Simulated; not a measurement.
# H4O4Pb4Br4, a composed functional: a self-consistent calculation at fixed positions

Program: an electronic-structure code (development build), plane waves with its own PAW datasets. The cell is strained, with displaced atoms. It was generated, and needn't be a real material.

## Input

Lengths are in Å, energies in eV and positions fractional. Keys for the starting density, mixing and convergence are left out.

```yaml
crystal:
  lattice:
    - [7.069159, -0.013712, 0.031414]
    - [-0.007584, 3.972442, -0.0272]
    - [0.042595, -0.066674, 9.580186]
  atoms:
    - { symbol: H, position: [0.306935, 0.226848, 0.377535] }
    - { symbol: H, position: [0.197126, 0.727916, 0.886548] }
    - { symbol: H, position: [0.781229, 0.257282, 0.10311] }
    - { symbol: H, position: [0.690745, 0.705157, 0.613334] }
    - { symbol: O, position: [0.367519, 0.251072, 0.469252] }
    - { symbol: O, position: [0.117715, 0.744107, 0.969303] }
    - { symbol: O, position: [0.868242, 0.242691, 0.035437] }
    - { symbol: O, position: [0.612264, 0.759045, 0.53917] }
    - { symbol: Pb, position: [0.205268, 0.252335, 0.072629] }
    - { symbol: Pb, position: [0.317235, 0.729209, 0.5948] }
    - { symbol: Pb, position: [0.716121, 0.236331, 0.420723] }
    - { symbol: Pb, position: [0.798318, 0.750929, 0.922229] }
    - { symbol: Br, position: [0.043245, 0.75372, 0.31919] }
    - { symbol: Br, position: [0.440532, 0.256526, 0.804147] }
    - { symbol: Br, position: [0.561505, 0.780579, 0.170416] }
    - { symbol: Br, position: [0.954482, 0.227139, 0.682175] }
kpoints:
  mp_grid: { grid: [3, 5, 2], shift: [0.5, 0.5, 0.5] }
magnetization:
  spin_polarized: false
scf:
  occupations: { method: methfessel_paxton, width: 0.1161 }
  lower_state_search: "off"
hamiltonian:
  pseudopotentials: { kind: paw }
  xc: { exchange: r2scan, correlation: pbe }
basis:
  ecutwfc: 500
```

## Result

- Free energy: -61191.7190 eV per cell, -3824.4824 eV per atom (its zero depends on the PAW datasets)
- Energy extrapolated to zero smearing: -61191.7190 eV per cell
- Valence electrons: 112
- k-points at the start of the run: 15
- Spin: not polarised

Electrons near each atom are the smooth valence density's integral over a sphere (radii in Å: H 0.66, O 0.95, Pb 1.40, Br 1.40). The spheres may overlap, only waves up to 11 Å⁻¹ are summed, and the values aren't ionic charges.

| Atom | Electrons |
|---|---|
| H 1 | 1.01 |
| H 2 | 1.06 |
| H 3 | 1.29 |
| H 4 | 1.15 |
| O 5 | 5.88 |
| O 6 | 5.92 |
| O 7 | 5.99 |
| O 8 | 5.97 |
| Pb 9 | 11.88 |
| Pb 10 | 12.00 |
| Pb 11 | 11.83 |
| Pb 12 | 11.94 |
| Br 13 | 6.14 |
| Br 14 | 6.19 |
| Br 15 | 6.17 |
| Br 16 | 6.15 |

Long-wave Fourier components of the smooth valence density, as its integral over the cell times exp(-iG·r), in electrons:

| h k l | d, Å | Re | Im |
|---|---|---|---|
| 0 0 1 | 9.579 | 0.87 | 2.03 |
| 1 0 0 | 7.069 | -0.36 | 0.70 |
| 1 0 1 | 5.712 | 21.4 | -1.96 |
| 1 0 -1 | 5.664 | 17.3 | 1.81 |
| 0 0 2 | 4.790 | 28.8 | -2.38 |
| 1 0 2 | 3.982 | -17.5 | 4.93 |
| 0 1 0 | 3.972 | 0.96 | -0.08 |
| 1 0 -2 | 3.949 | 18.3 | -2.25 |
| 0 1 -1 | 3.687 | 8.94 | 2.41 |
| 0 1 1 | 3.651 | -8.92 | -0.61 |
| 2 0 0 | 3.534 | -17.9 | 3.17 |
| 1 -1 0 | 3.468 | 0.99 | 4.01 |
| 1 1 0 | 3.457 | -0.63 | 1.23 |
| 2 0 1 | 3.325 | -13.8 | -1.42 |

This state isn't known to be the ground state.
